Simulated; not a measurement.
# Gd2S4Na2, r2SCAN: a self-consistent calculation at fixed positions

Program: an electronic-structure code (development build), plane waves with its own PAW datasets. The cell is a known structure type with other elements put in, at an estimated volume. It was generated, and needn't be a real material.

## Input

Lengths are in Å, energies in eV and positions fractional. Keys for the starting density, mixing and convergence are left out.

```yaml
crystal:
  lattice:
    - [1.9910901, 3.44866798, 0.0]
    - [-1.9910901, 3.44866798, 0.0]
    - [0.0, -4.59821794, 13.4578477]
  atoms:
    - { symbol: Gd, position: [0.0, 0.0, 0.0], spin: 7.0 }
    - { symbol: Gd, position: [0.0, 0.0, 0.5], spin: -7.0 }
    - { symbol: S, position: [0.25716, 0.25716, 0.38574] }
    - { symbol: S, position: [0.25716, 0.25716, 0.88574] }
    - { symbol: S, position: [0.74284, 0.74284, 0.11426] }
    - { symbol: S, position: [0.74284, 0.74284, 0.61426] }
    - { symbol: Na, position: [0.5, 0.5, 0.25] }
    - { symbol: Na, position: [0.5, 0.5, 0.75] }
kpoints:
  mp_grid: { grid: [5, 5, 2], shift: [0.5, 0.5, 0.0] }
magnetization:
  spin_polarized: true
scf:
  occupations: { method: fermi_dirac }
hamiltonian:
  pseudopotentials: { kind: paw }
  xc: r2scan
basis:
  ecutwfc: 500
```

## Result

- Free energy: -25309.7413 eV per cell, -3163.7177 eV per atom (its zero depends on the PAW datasets)
- Energy extrapolated to zero smearing: -25309.7413 eV per cell
- Valence electrons: 78
- k-points at the start of the run: 18
- Spin: collinear
- Total spin moment of the cell: about 0.0 μB

Electrons near each atom are the smooth valence density's integral over a sphere (radii in Å: Gd 1.40, S 1.32, Na 1.40). The spheres may overlap, only waves up to 11 Å⁻¹ are summed, and the values aren't ionic charges. The spin moments are the program's own, from other spheres that don't overlap.

| Atom | Electrons | Spin moment, μB |
|---|---|---|
| Gd 1 | 15.66 | 6.97 |
| Gd 2 | 15.66 | -6.97 |
| S 3 | 5.43 | 0.03 |
| S 4 | 5.43 | -0.03 |
| S 5 | 5.43 | -0.03 |
| S 6 | 5.43 | 0.03 |
| Na 7 | 8.24 | 0.00 |
| Na 8 | 8.24 | 0.00 |

Long-wave Fourier components of the smooth valence density, as its integral over the cell times exp(-iG·r), in electrons:

| h k l | d, Å | Re | Im |
|---|---|---|---|
| 0 0 2 | 6.729 | 17.6 | 0.00 |
| 0 1 0 | 3.399 | 8.27 | 0.00 |
| 1 1 -2 | 3.399 | 8.27 | 0.00 |
| 1 0 0 | 3.399 | 8.27 | 0.00 |
| 0 0 4 | 3.365 | 24.2 | 0.00 |
| 1 1 0 | 3.263 | 23.6 | 0.00 |
| 0 1 -2 | 3.263 | 23.6 | 0.00 |
| 1 0 -2 | 3.263 | 23.6 | 0.00 |
| 0 1 2 | 2.847 | 42.5 | 0.00 |
| 1 0 2 | 2.847 | 42.5 | 0.00 |
| 1 1 -4 | 2.847 | 42.5 | 0.00 |
| 0 1 -4 | 2.622 | 3.84 | 0.00 |
| 1 1 2 | 2.622 | 3.84 | 0.00 |
| 1 0 -4 | 2.622 | 3.84 | 0.00 |

This state isn't known to be the ground state.
